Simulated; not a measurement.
# OsCl2, PBE: a self-consistent calculation at fixed positions

Program: an electronic-structure code (development build), plane waves with its own PAW datasets. The cell is a known structure type with other elements put in, then strained and with its atoms displaced. It was generated, and needn't be a real material.

## Input

Lengths are in Å, energies in eV and positions fractional. Keys for the starting density, mixing and convergence are left out.

```yaml
crystal:
  lattice:
    - [1.770437, 3.088423, -0.003111]
    - [-1.773264, 3.090055, 0.004941]
    - [-0.013453, 0.001764, 6.053058]
  atoms:
    - { symbol: Os, position: [0.008933, 0.03206, 0.98208] }
    - { symbol: Cl, position: [0.403674, 0.298551, 0.242441] }
    - { symbol: Cl, position: [0.59404, 0.691781, 0.754563] }
kpoints:
  mp_grid: { grid: [6, 6, 3], shift: [0.5, 0.0, 0.5] }
magnetization:
  spin_polarized: false
scf:
  occupations: { method: fermi_dirac }
  lower_state_search: "off"
hamiltonian:
  pseudopotentials: { kind: paw }
  xc: pbe
basis:
  ecutwfc: 420
```

## Result

- Free energy: -13542.0878 eV per cell, -4514.0293 eV per atom (its zero depends on the PAW datasets)
- Energy extrapolated to zero smearing: -13542.0572 eV per cell
- Valence electrons: 30
- k-points at the start of the run: 54
- Spin: not polarised

Electrons near each atom are the smooth valence density's integral over a sphere (radii in Å: Os 1.40, Cl 1.28). The spheres may overlap, only waves up to 11 Å⁻¹ are summed, and the values aren't ionic charges.

| Atom | Electrons |
|---|---|
| Os 1 | 14.68 |
| Cl 2 | 6.21 |
| Cl 3 | 6.31 |

Long-wave Fourier components of the smooth valence density, as its integral over the cell times exp(-iG·r), in electrons:

| h k l | d, Å | Re | Im |
|---|---|---|---|
| 0 0 1 | 6.053 | 14.1 | 1.52 |
| 1 1 0 | 3.089 | 7.16 | -2.45 |
| 0 1 0 | 3.075 | 6.78 | -1.95 |
| 1 0 0 | 3.073 | 3.40 | -0.58 |
| 0 0 2 | 3.026 | 2.03 | 1.99 |
| 1 1 1 | 2.752 | 13.9 | -0.93 |
| 1 1 -1 | 2.751 | 1.80 | -3.23 |
| 0 1 1 | 2.746 | 2.50 | -0.98 |
| 1 0 -1 | 2.744 | 11.3 | -1.43 |
| 0 1 -1 | 2.737 | 13.3 | -2.47 |
| 1 0 1 | 2.736 | 4.70 | 0.43 |
| 1 1 2 | 2.163 | 7.08 | -0.13 |
| 0 1 2 | 2.162 | 6.82 | 0.20 |
| 1 1 -2 | 2.161 | 5.84 | -2.78 |

This state isn't known to be the ground state.
